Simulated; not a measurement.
# SrSnHB, PBE: a self-consistent calculation at fixed positions

Program: an electronic-structure code (development build), plane waves with its own PAW datasets. The cell is a known structure type with other elements put in, at an estimated volume. It was generated, and needn't be a real material.

## Input

Lengths are in Å, energies in eV and positions fractional. Keys for the starting density, mixing and convergence are left out.

```yaml
crystal:
  lattice:
    - [4.296066, 0.0, 0.0]
    - [-2.148033, 3.720507, 0.0]
    - [0.0, 0.0, 4.974847]
  atoms:
    - { symbol: Sr, position: [0.0, 0.0, 0.0] }
    - { symbol: Sn, position: [0.3333, 0.6667, 0.4521] }
    - { symbol: H, position: [0.6667, 0.3333, 0.9366] }
    - { symbol: B, position: [0.6667, 0.3333, 0.6006] }
kpoints:
  mp_grid: { grid: [5, 5, 4], shift: [0.0, 0.0, 0.0] }
magnetization:
  spin_polarized: false
scf:
  occupations: { method: fermi_dirac }
  lower_state_search: "off"
hamiltonian:
  pseudopotentials: { kind: paw }
  xc: pbe
basis:
  ecutwfc: 420
```

## Result

- Free energy: -9740.1690 eV per cell, -2435.0423 eV per atom (its zero depends on the PAW datasets)
- Energy extrapolated to zero smearing: -9740.1676 eV per cell
- Valence electrons: 28
- k-points at the start of the run: 33
- Spin: not polarised

Electrons near each atom are the smooth valence density's integral over a sphere (radii in Å: Sr 1.40, Sn 1.40, H 0.66, B 1.15). The spheres may overlap, only waves up to 11 Å⁻¹ are summed, and the values aren't ionic charges.

| Atom | Electrons |
|---|---|
| Sr 1 | 8.04 |
| Sn 2 | 12.27 |
| H 3 | 0.63 |
| B 4 | 2.34 |

Long-wave Fourier components of the smooth valence density, as its integral over the cell times exp(-iG·r), in electrons:

| h k l | d, Å | Re | Im |
|---|---|---|---|
| 0 0 1 | 4.975 | -4.56 | -1.65 |
| 0 1 0 | 3.720 | -0.41 | 6.12 |
| 1 0 0 | 3.720 | -0.41 | -6.12 |
| 1 -1 0 | 3.720 | -0.41 | 6.12 |
| 0 1 1 | 2.979 | 11.7 | -5.58 |
| 0 1 -1 | 2.979 | 5.62 | -7.04 |
| 1 0 1 | 2.979 | 5.62 | 7.04 |
| 1 0 -1 | 2.979 | 11.7 | 5.58 |
| 1 -1 1 | 2.979 | 11.7 | -5.58 |
| 1 -1 -1 | 2.979 | 5.62 | -7.04 |
| 0 0 2 | 2.487 | 9.82 | 3.37 |
| 1 1 0 | 2.148 | 9.40 | 0.00 |
| 1 -2 0 | 2.148 | 9.40 | 0.00 |
| 2 -1 0 | 2.148 | 9.40 | 0.00 |

This state isn't known to be the ground state.
